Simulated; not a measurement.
# Fe2I4, PBE: a self-consistent calculation at fixed positions

Program: an electronic-structure code (development build), plane waves with its own PAW datasets. The cell is strained, with displaced atoms. It was generated, and needn't be a real material.

## Input

Lengths are in Å, energies in eV and positions fractional. Keys for the starting density, mixing and convergence are left out.

```yaml
crystal:
  lattice:
    - [6.079168, 3.506033, -0.003783]
    - [-2.027134, 3.507323, 0.000252]
    - [-0.003371, -0.001459, 6.760805]
  atoms:
    - { symbol: Fe, position: [0.009951, 0.014283, 0.018512] }
    - { symbol: Fe, position: [0.507279, 0.481094, 0.985181] }
    - { symbol: I, position: [0.179425, 0.506299, 0.24658] }
    - { symbol: I, position: [0.681551, 0.954461, 0.243548] }
    - { symbol: I, position: [0.333036, 0.997403, 0.770485] }
    - { symbol: I, position: [0.818103, 0.497593, 0.752783] }
kpoints:
  mp_grid: { grid: [3, 5, 3], shift: [0.5, 0.5, 0.0] }
magnetization:
  spin_polarized: false
scf:
  occupations: { method: fermi_dirac }
  lower_state_search: "off"
hamiltonian:
  pseudopotentials: { kind: paw }
  xc: pbe
basis:
  ecutwfc: 420
```

## Result

- Free energy: -39010.8262 eV per cell, -6501.8044 eV per atom (its zero depends on the PAW datasets)
- Energy extrapolated to zero smearing: -39010.7052 eV per cell
- Valence electrons: 100
- k-points at the start of the run: 23
- Spin: not polarised

Electrons near each atom are the smooth valence density's integral over a sphere (radii in Å: Fe 1.40, I 1.40). The spheres may overlap, only waves up to 11 Å⁻¹ are summed, and the values aren't ionic charges.

| Atom | Electrons |
|---|---|
| Fe 1 | 15.15 |
| Fe 2 | 15.22 |
| I 3 | 15.03 |
| I 4 | 15.04 |
| I 5 | 15.05 |
| I 6 | 15.04 |

Long-wave Fourier components of the smooth valence density, as its integral over the cell times exp(-iG·r), in electrons:

| h k l | d, Å | Re | Im |
|---|---|---|---|
| 1 0 0 | 7.018 | -1.10 | 0.53 |
| 0 0 1 | 6.761 | 32.6 | -0.46 |
| 1 0 -1 | 4.872 | -0.15 | 2.84 |
| 1 0 1 | 4.866 | -1.71 | -5.44 |
| 0 1 0 | 4.051 | -0.46 | 1.28 |
| 1 -1 0 | 3.510 | 6.90 | -0.40 |
| 2 0 0 | 3.509 | -3.29 | -1.70 |
| 1 1 0 | 3.507 | 2.49 | -2.31 |
| 0 1 1 | 3.475 | 5.08 | -4.59 |
| 0 1 -1 | 3.475 | -2.19 | -0.15 |
| 0 0 2 | 3.380 | -20.2 | 1.29 |
| 1 -1 -1 | 3.116 | -16.0 | 1.43 |
| 2 0 -1 | 3.116 | 54.6 | -2.79 |
| 1 -1 1 | 3.114 | 60.0 | -5.97 |

This state isn't known to be the ground state.
